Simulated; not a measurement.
# Sn2Cs4Au7, a composed functional: a self-consistent calculation at fixed positions

Program: an electronic-structure code (development build), plane waves with its own PAW datasets. The cell is a known structure type with other elements put in, then strained and with its atoms displaced. It was generated, and needn't be a real material.

## Input

Lengths are in Å, energies in eV and positions fractional. Keys for the starting density, mixing and convergence are left out.

```yaml
crystal:
  lattice:
    - [6.525904, -0.017002, -0.178825]
    - [-3.277676, 6.141586, 0.188862]
    - [-3.522824, 2.21659, 9.919054]
  atoms:
    - { symbol: Sn, position: [0.456386, 0.556137, 0.353398] }
    - { symbol: Sn, position: [0.554661, 0.450669, 0.64756] }
    - { symbol: Cs, position: [0.805247, 0.185394, 0.438566] }
    - { symbol: Cs, position: [0.184472, 0.806847, 0.559797] }
    - { symbol: Au, position: [0.998528, 0.005564, 0.000902] }
    - { symbol: Au, position: [0.776635, 0.220337, 0.763325] }
    - { symbol: Au, position: [0.794629, 0.804553, 0.77325] }
    - { symbol: Au, position: [0.198568, 0.216277, 0.76369] }
    - { symbol: Au, position: [0.205143, 0.778876, 0.229028] }
    - { symbol: Au, position: [0.812345, 0.794509, 0.22777] }
    - { symbol: Au, position: [0.225864, 0.197485, 0.229564] }
    - { symbol: Cs, position: [0.682405, 0.310755, 0.052104] }
    - { symbol: Cs, position: [0.320263, 0.691171, 0.948761] }
kpoints:
  mp_grid: { grid: [3, 3, 2], shift: [0.0, 0.5, 0.5] }
magnetization:
  spin_polarized: false
scf:
  occupations: { method: fermi_dirac }
  lower_state_search: "off"
hamiltonian:
  pseudopotentials: { kind: paw }
  xc: { exchange: { b88: 0.32, rpbe: 0.68 }, correlation: lyp }
basis:
  ecutwfc: 420
```

## Result

- Free energy: -126894.3260 eV per cell, -9761.1020 eV per atom (its zero depends on the PAW datasets)
- Energy extrapolated to zero smearing: -126894.2638 eV per cell
- Valence electrons: 197
- k-points at the start of the run: 9
- Spin: not polarised

Electrons near each atom are the smooth valence density's integral over a sphere (radii in Å: Sn 1.40, Cs 1.40, Au 1.40). The spheres may overlap, only waves up to 11 Å⁻¹ are summed, and the values aren't ionic charges.

| Atom | Electrons |
|---|---|
| Sn 1 | 12.45 |
| Sn 2 | 12.55 |
| Cs 3 | 6.71 |
| Cs 4 | 6.71 |
| Au 5 | 17.90 |
| Au 6 | 18.01 |
| Au 7 | 17.85 |
| Au 8 | 17.91 |
| Au 9 | 18.01 |
| Au 10 | 17.96 |
| Au 11 | 17.86 |
| Cs 12 | 6.71 |
| Cs 13 | 6.71 |

Long-wave Fourier components of the smooth valence density, as its integral over the cell times exp(-iG·r), in electrons:

| h k l | d, Å | Re | Im |
|---|---|---|---|
| 0 0 1 | 9.782 | 15.5 | -0.01 |
| 0 1 0 | 5.962 | 19.3 | -0.29 |
| 1 -1 -1 | 5.725 | 19.2 | 0.76 |
| 0 1 1 | 5.724 | 55.4 | -0.24 |
| 1 0 0 | 5.607 | 19.2 | 0.69 |
| 1 0 -1 | 5.410 | 54.0 | 0.49 |
| 1 -1 0 | 5.255 | 52.0 | -3.07 |
| 0 0 2 | 4.891 | -64.8 | -2.69 |
| 1 -1 -2 | 4.677 | -5.96 | 3.73 |
| 0 1 -1 | 4.630 | -6.51 | 1.88 |
| 1 0 1 | 4.456 | -6.45 | -0.65 |
| 0 1 2 | 4.311 | -2.43 | 0.21 |
| 1 0 -2 | 4.173 | -0.34 | 1.88 |
| 1 -1 1 | 3.990 | 1.05 | -0.42 |

This state isn't known to be the ground state.
